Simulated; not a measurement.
# Ni2, r2SCAN: a self-consistent calculation at fixed positions

Program: an electronic-structure code (development build), plane waves with its own PAW datasets. The cell is a known structure type with other elements put in, then strained and with its atoms displaced. It was generated, and needn't be a real material.

## Input

Lengths are in Å, energies in eV and positions fractional. Keys for the starting density, mixing and convergence are left out.

```yaml
crystal:
  lattice:
    - [1.308007, 2.158884, 0.0607]
    - [-1.268717, 2.1362, 0.040029]
    - [0.033713, 0.094848, 4.126205]
  atoms:
    - { symbol: Ni, position: [0.344174, 0.344307, 0.249459], spin: 2.0 }
    - { symbol: Ni, position: [0.651378, 0.664775, 0.750164], spin: -2.0 }
kpoints:
  mp_grid: { grid: [8, 8, 5], shift: [0.5, 0.0, 0.5] }
magnetization:
  spin_polarized: true
scf:
  occupations: { method: fermi_dirac }
hamiltonian:
  pseudopotentials: { kind: paw }
  xc: r2scan
basis:
  ecutwfc: 500
```

## Result

- Free energy: -11690.4317 eV per cell, -5845.2158 eV per atom (its zero depends on the PAW datasets)
- Energy extrapolated to zero smearing: -11690.3781 eV per cell
- Valence electrons: 36
- k-points at the start of the run: 160
- Spin: collinear
- Total spin moment of the cell: about -1.6 μB

Electrons near each atom are the smooth valence density's integral over a sphere (radii in Å: Ni 1.38). The spheres may overlap, only waves up to 11 Å⁻¹ are summed, and the values aren't ionic charges. The spin moments are the program's own, from other spheres that don't overlap.

| Atom | Electrons | Spin moment, μB |
|---|---|---|
| Ni 1 | 17.84 | -0.87 |
| Ni 2 | 17.84 | -0.87 |

Long-wave Fourier components of the smooth valence density, as its integral over the cell times exp(-iG·r), in electrons:

| h k l | d, Å | Re | Im |
|---|---|---|---|
| 0 0 1 | 4.122 | 0.07 | 0.00 |
| 1 0 0 | 2.226 | -12.9 | -0.18 |
| 0 1 0 | 2.192 | -12.0 | 0.34 |
| 1 1 0 | 2.146 | -8.62 | 0.12 |
| 0 0 2 | 2.061 | -21.4 | -0.05 |
| 1 0 1 | 1.990 | -17.1 | -0.26 |
| 0 1 1 | 1.944 | -17.3 | 0.47 |
| 1 1 1 | 1.940 | 18.7 | -0.25 |
| 1 0 -1 | 1.929 | 16.6 | 0.21 |
| 0 1 -1 | 1.927 | 17.1 | -0.51 |
| 1 1 -1 | 1.868 | -18.2 | 0.29 |
| 1 0 2 | 1.541 | 9.16 | 0.15 |
| 1 1 2 | 1.522 | 6.31 | -0.08 |
| 0 1 2 | 1.509 | 8.39 | -0.22 |

This state isn't known to be the ground state.
